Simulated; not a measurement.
# Mn2V2O4, r2SCAN: a self-consistent calculation at fixed positions

Program: an electronic-structure code (development build), plane waves with its own PAW datasets. The cell is a known structure type with other elements put in, at an estimated volume. It was generated, and needn't be a real material.

## Input

Lengths are in Å, energies in eV and positions fractional. Keys for the starting density, mixing and convergence are left out.

```yaml
crystal:
  lattice:
    - [2.75138516, 1.4349004, 0.0]
    - [4.23077471, -1.43489941, -5.67944592]
    - [1.47938956, 2.86979982, -5.67944592]
  atoms:
    - { symbol: Mn, position: [0.0, 0.0, 0.5] }
    - { symbol: Mn, position: [0.5, 0.5, 0.0] }
    - { symbol: V, position: [0.0, 0.0, 0.0] }
    - { symbol: V, position: [0.5, 0.5, 0.5] }
    - { symbol: O, position: [0.1955, 0.6365, 0.2205] }
    - { symbol: O, position: [0.6955, 0.1365, 0.7205] }
    - { symbol: O, position: [0.3045, 0.8635, 0.2795] }
    - { symbol: O, position: [0.8045, 0.3635, 0.7795] }
kpoints:
  mp_grid: { grid: [6, 4, 4], shift: [0.5, 0.5, 0.5] }
magnetization:
  spin_polarized: true
scf:
  occupations: { method: fermi_dirac, width: 0.0304 }
hamiltonian:
  pseudopotentials: { kind: paw }
  xc: r2scan
basis:
  ecutwfc: 500
```

## Result

- Free energy: -15917.9673 eV per cell, -1989.7459 eV per atom (its zero depends on the PAW datasets)
- Energy extrapolated to zero smearing: -15917.9618 eV per cell
- Valence electrons: 80
- k-points at the start of the run: 48
- Spin: collinear
- Total spin moment of the cell: about -4.0 μB

Electrons near each atom are the smooth valence density's integral over a sphere (radii in Å: Mn 1.40, V 1.40, O 0.95). The spheres may overlap, only waves up to 11 Å⁻¹ are summed, and the values aren't ionic charges. The spin moments are the program's own, from other spheres that don't overlap.

| Atom | Electrons | Spin moment, μB |
|---|---|---|
| Mn 1 | 14.25 | -3.43 |
| Mn 2 | 14.25 | -3.43 |
| V 3 | 14.28 | 1.27 |
| V 4 | 14.28 | 1.27 |
| O 5 | 5.96 | 0.00 |
| O 6 | 5.96 | 0.00 |
| O 7 | 5.96 | 0.00 |
| O 8 | 5.96 | 0.00 |

Long-wave Fourier components of the smooth valence density, as its integral over the cell times exp(-iG·r), in electrons:

| h k l | d, Å | Re | Im |
|---|---|---|---|
| 0 1 1 | 5.679 | 9.57 | 0.00 |
| 0 2 2 | 2.840 | 32.4 | 0.00 |
| 1 2 1 | 2.685 | -10.1 | 0.00 |
| 1 1 0 | 2.663 | 42.5 | 0.00 |
| 1 0 1 | 2.526 | -17.6 | 0.00 |
| 0 1 -1 | 2.526 | -17.6 | 0.00 |
| 1 1 2 | 2.418 | 29.5 | 0.00 |
| 0 2 0 | 2.418 | 29.5 | 0.00 |
| 1 3 2 | 2.245 | 16.2 | 0.00 |
| 1 -1 0 | 2.212 | 16.4 | 0.00 |
| 0 0 2 | 2.212 | 16.4 | 0.00 |
| 1 0 -1 | 2.207 | 10.1 | 0.00 |
| 1 2 3 | 2.011 | 4.83 | 0.00 |
| 0 3 1 | 2.011 | 4.83 | 0.00 |

This state isn't known to be the ground state.
